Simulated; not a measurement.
# S4GaInBi, r2SCAN: a self-consistent calculation at fixed positions

Program: an electronic-structure code (development build), plane waves with its own PAW datasets. The cell is a known structure type with other elements put in, at an estimated volume. It was generated, and needn't be a real material.

## Input

Lengths are in Å, energies in eV and positions fractional. Keys for the starting density, mixing and convergence are left out.

```yaml
crystal:
  lattice:
    - [4.004772, 0.0, 0.0]
    - [-2.002386, 3.468235, 0.0]
    - [0.0, 0.0, 13.016788]
  atoms:
    - { symbol: S, position: [0.0, 0.0, 0.342] }
    - { symbol: S, position: [0.3333, 0.6667, 0.102] }
    - { symbol: Ga, position: [0.3333, 0.6667, 0.286] }
    - { symbol: In, position: [0.3333, 0.6667, 0.804] }
    - { symbol: Bi, position: [0.0, 0.0, 0.537] }
    - { symbol: S, position: [0.6667, 0.3333, 0.923] }
    - { symbol: S, position: [0.3333, 0.6667, 0.611] }
kpoints:
  mp_grid: { grid: [5, 5, 2], shift: [0.0, 0.0, 0.5] }
magnetization:
  spin_polarized: false
scf:
  occupations: { method: fermi_dirac }
  lower_state_search: "off"
hamiltonian:
  pseudopotentials: { kind: paw }
  xc: r2scan
basis:
  ecutwfc: 500
```

## Result

- Free energy: -25434.6460 eV per cell, -3633.5209 eV per atom (its zero depends on the PAW datasets)
- Energy extrapolated to zero smearing: -25434.5602 eV per cell
- Valence electrons: 65
- k-points at the start of the run: 15
- Spin: not polarised

Electrons near each atom are the smooth valence density's integral over a sphere (radii in Å: S 1.32, Ga 1.40, In 1.40, Bi 1.40). The spheres may overlap, only waves up to 11 Å⁻¹ are summed, and the values aren't ionic charges.

| Atom | Electrons |
|---|---|
| S 1 | 5.43 |
| S 2 | 4.97 |
| Ga 3 | 11.94 |
| In 4 | 11.28 |
| Bi 5 | 12.96 |
| S 6 | 5.02 |
| S 7 | 5.59 |

Long-wave Fourier components of the smooth valence density, as its integral over the cell times exp(-iG·r), in electrons:

| h k l | d, Å | Re | Im |
|---|---|---|---|
| 0 0 1 | 13.017 | -10.3 | 0.85 |
| 0 0 2 | 6.508 | -4.70 | 5.28 |
| 0 0 3 | 4.339 | -4.88 | 12.9 |
| 0 1 0 | 3.468 | -1.56 | 18.4 |
| 1 0 0 | 3.468 | -1.56 | -18.4 |
| 1 -1 0 | 3.468 | -1.58 | 18.4 |
| 0 1 1 | 3.351 | -9.40 | -2.46 |
| 0 1 -1 | 3.351 | -14.3 | -1.14 |
| 1 0 1 | 3.351 | -14.3 | 1.14 |
| 1 0 -1 | 3.351 | -9.40 | 2.46 |
| 1 -1 1 | 3.351 | -9.40 | -2.46 |
| 1 -1 -1 | 3.351 | -14.3 | -1.14 |
| 0 0 4 | 3.254 | 3.99 | -24.1 |
| 0 1 2 | 3.061 | 10.8 | -16.5 |

This state isn't known to be the ground state.
